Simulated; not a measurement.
# S2Tl4, PBE: a self-consistent calculation at fixed positions

Program: an electronic-structure code (development build), plane waves with its own PAW datasets. The cell is strained, with displaced atoms. It was generated, and needn't be a real material.

## Input

Lengths are in Å, energies in eV and positions fractional. Keys for the starting density, mixing and convergence are left out.

```yaml
crystal:
  lattice:
    - [6.021756, -0.003344, -0.005962]
    - [-3.013775, 5.19166, 0.001746]
    - [-0.007788, -0.001863, 7.839141]
  atoms:
    - { symbol: S, position: [0.336966, 0.661719, 0.239625] }
    - { symbol: S, position: [0.685867, 0.353331, 0.76704] }
    - { symbol: Tl, position: [0.001052, 0.007018, 0.012202] }
    - { symbol: Tl, position: [7.6e-05, 0.989079, 0.48469] }
    - { symbol: Tl, position: [0.661258, 0.321455, 0.241295] }
    - { symbol: Tl, position: [0.340367, 0.660308, 0.755586] }
kpoints:
  mp_grid: { grid: [4, 4, 3], shift: [0.5, 0.0, 0.0] }
magnetization:
  spin_polarized: false
scf:
  occupations: { method: fermi_dirac }
  lower_state_search: "off"
hamiltonian:
  pseudopotentials: { kind: paw }
  xc: pbe
basis:
  ecutwfc: 420
```

## Result

- Free energy: -47580.3924 eV per cell, -7930.0654 eV per atom (its zero depends on the PAW datasets)
- Energy extrapolated to zero smearing: -47580.3850 eV per cell
- Valence electrons: 64
- k-points at the start of the run: 24
- Spin: not polarised

Electrons near each atom are the smooth valence density's integral over a sphere (radii in Å: S 1.32, Tl 1.40). The spheres may overlap, only waves up to 11 Å⁻¹ are summed, and the values aren't ionic charges.

| Atom | Electrons |
|---|---|
| S 1 | 4.99 |
| S 2 | 4.98 |
| Tl 3 | 11.08 |
| Tl 4 | 11.08 |
| Tl 5 | 11.10 |
| Tl 6 | 11.09 |

Long-wave Fourier components of the smooth valence density, as its integral over the cell times exp(-iG·r), in electrons:

| h k l | d, Å | Re | Im |
|---|---|---|---|
| 0 0 1 | 7.839 | 2.02 | -1.99 |
| 1 -1 0 | 5.211 | 5.88 | 0.40 |
| 1 0 0 | 5.206 | 5.00 | 0.31 |
| 0 1 0 | 5.190 | 4.91 | -0.05 |
| 1 -1 -1 | 4.343 | 8.13 | 1.47 |
| 1 0 -1 | 4.341 | -8.92 | 1.43 |
| 1 -1 1 | 4.337 | -9.53 | -0.08 |
| 1 0 1 | 4.333 | 7.46 | -0.87 |
| 0 1 -1 | 4.329 | 8.45 | 1.50 |
| 0 1 1 | 4.327 | -9.97 | -4.18 |
| 0 0 2 | 3.920 | -7.72 | 0.31 |
| 1 -1 -2 | 3.135 | 23.8 | -1.13 |
| 1 0 -2 | 3.134 | 24.2 | -0.59 |
| 1 -1 2 | 3.130 | 23.5 | -0.42 |

This state isn't known to be the ground state.
